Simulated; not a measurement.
# CoS4Mo2, r2SCAN: a self-consistent calculation at fixed positions

Program: an electronic-structure code (development build), plane waves with its own PAW datasets. The cell is strained, with displaced atoms. It was generated, and needn't be a real material.

## Input

Lengths are in Å, energies in eV and positions fractional. Keys for the starting density, mixing and convergence are left out.

```yaml
crystal:
  lattice:
    - [-0.003614, 3.196107, 0.064425]
    - [3.630284, -1.500642, 5.050596]
    - [2.875602, -0.10463, -5.137106]
  atoms:
    - { symbol: Co, position: [0.955786, 0.00379, 0.036859] }
    - { symbol: S, position: [0.361666, 0.683523, 0.962434] }
    - { symbol: S, position: [0.680686, 0.275937, 0.052949] }
    - { symbol: S, position: [0.127485, 0.149106, 0.445757] }
    - { symbol: S, position: [0.940772, 0.776657, 0.539267] }
    - { symbol: Mo, position: [0.291193, 0.485543, 0.301766] }
    - { symbol: Mo, position: [0.697517, 0.470357, 0.71079] }
kpoints:
  mp_grid: { grid: [6, 3, 4], shift: [0.0, 0.0, 0.5] }
magnetization:
  spin_polarized: false
scf:
  occupations: { method: fermi_dirac }
  lower_state_search: "off"
hamiltonian:
  pseudopotentials: { kind: paw }
  xc: r2scan
basis:
  ecutwfc: 500
```

## Result

- Free energy: -18691.2993 eV per cell, -2670.1856 eV per atom (its zero depends on the PAW datasets)
- Energy extrapolated to zero smearing: -18691.2292 eV per cell
- Valence electrons: 69
- k-points at the start of the run: 36
- Spin: not polarised

Electrons near each atom are the smooth valence density's integral over a sphere (radii in Å: Co 1.39, S 1.32, Mo 1.40). The spheres may overlap, only waves up to 11 Å⁻¹ are summed, and the values aren't ionic charges.

| Atom | Electrons |
|---|---|
| Co 1 | 17.05 |
| S 2 | 5.93 |
| S 3 | 6.07 |
| S 4 | 5.55 |
| S 5 | 5.55 |
| Mo 6 | 13.24 |
| Mo 7 | 13.15 |

Long-wave Fourier components of the smooth valence density, as its integral over the cell times exp(-iG·r), in electrons:

| h k l | d, Å | Re | Im |
|---|---|---|---|
| 0 1 0 | 5.648 | -6.55 | -3.07 |
| 0 0 1 | 5.324 | 8.42 | -4.10 |
| 0 1 -1 | 5.110 | 19.0 | 3.85 |
| 0 1 1 | 3.245 | 11.2 | -4.14 |
| 0 2 -1 | 3.101 | 8.99 | 1.75 |
| 1 0 0 | 3.088 | 9.11 | 2.82 |
| 1 -1 0 | 3.059 | 16.7 | 2.45 |
| 0 1 -2 | 2.938 | 24.4 | 8.32 |
| 1 0 -1 | 2.851 | 18.8 | 8.25 |
| 0 2 0 | 2.824 | 19.4 | 0.79 |
| 1 -1 1 | 2.764 | 17.8 | 1.45 |
| 0 0 2 | 2.662 | 6.18 | -4.48 |
| 0 2 -2 | 2.555 | -7.09 | -1.94 |
| 1 -1 -1 | 2.554 | -7.47 | 8.72 |

This state isn't known to be the ground state.
